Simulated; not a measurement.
# Pa2Br8, r2SCAN: a self-consistent calculation at fixed positions

Program: an electronic-structure code (development build), plane waves with its own PAW datasets. The cell is a known structure type with other elements put in, at an estimated volume. It was generated, and needn't be a real material.

## Input

Lengths are in Å, energies in eV and positions fractional. Keys for the starting density, mixing and convergence are left out.

```yaml
crystal:
  lattice:
    - [-4.471114, 4.471114, 3.986506]
    - [4.471114, -4.471114, 3.986506]
    - [4.471114, 4.471114, -3.986506]
  atoms:
    - { symbol: Pa, position: [0.125, 0.875, 0.25] }
    - { symbol: Pa, position: [0.875, 0.125, 0.75] }
    - { symbol: Br, position: [0.357, 0.796, 0.561] }
    - { symbol: Br, position: [0.796, 0.735, 0.439] }
    - { symbol: Br, position: [0.735, 0.796, 0.939] }
    - { symbol: Br, position: [0.796, 0.357, 0.061] }
    - { symbol: Br, position: [0.643, 0.204, 0.439] }
    - { symbol: Br, position: [0.204, 0.643, 0.939] }
    - { symbol: Br, position: [0.265, 0.204, 0.061] }
    - { symbol: Br, position: [0.204, 0.265, 0.561] }
kpoints:
  mp_grid: { grid: [3, 3, 3], shift: [0.0, 0.0, 0.0] }
magnetization:
  spin_polarized: false
scf:
  occupations: { method: fermi_dirac }
  lower_state_search: "off"
hamiltonian:
  pseudopotentials: { kind: paw }
  xc: r2scan
basis:
  ecutwfc: 500
```

## Result

- Free energy: -49674.2962 eV per cell, -4967.4296 eV per atom (its zero depends on the PAW datasets)
- Energy extrapolated to zero smearing: -49674.0395 eV per cell
- Valence electrons: 82
- k-points at the start of the run: 6
- Spin: not polarised

Electrons near each atom are the smooth valence density's integral over a sphere (radii in Å: Pa 1.40, Br 1.40). The spheres may overlap, only waves up to 11 Å⁻¹ are summed, and the values aren't ionic charges.

| Atom | Electrons |
|---|---|
| Pa 1 | 9.52 |
| Pa 2 | 9.52 |
| Br 3 | 6.13 |
| Br 4 | 6.13 |
| Br 5 | 6.13 |
| Br 6 | 6.13 |
| Br 7 | 6.13 |
| Br 8 | 6.13 |
| Br 9 | 6.13 |
| Br 10 | 6.13 |

Long-wave Fourier components of the smooth valence density, as its integral over the cell times exp(-iG·r), in electrons:

| h k l | d, Å | Re | Im |
|---|---|---|---|
| 0 1 0 | 5.951 | 11.7 | 0.00 |
| 0 1 -1 | 5.951 | -11.7 | 0.00 |
| 1 0 0 | 5.951 | 11.7 | 0.00 |
| 1 0 -1 | 5.951 | 11.7 | 0.00 |
| 1 -1 1 | 4.471 | -20.4 | 0.00 |
| 1 -1 -1 | 4.471 | 20.4 | 0.00 |
| 2 -1 0 | 3.575 | -0.05 | 0.00 |
| 2 -1 -1 | 3.575 | 0.05 | 0.00 |
| 0 1 1 | 3.575 | 0.05 | 0.00 |
| 0 1 -2 | 3.575 | -0.05 | 0.00 |
| 1 0 1 | 3.575 | -0.05 | 0.00 |
| 1 0 -2 | 3.575 | -0.05 | 0.00 |
| 1 -2 0 | 3.575 | -0.05 | 0.00 |
| 1 -2 1 | 3.575 | -0.05 | 0.00 |

This state isn't known to be the ground state.
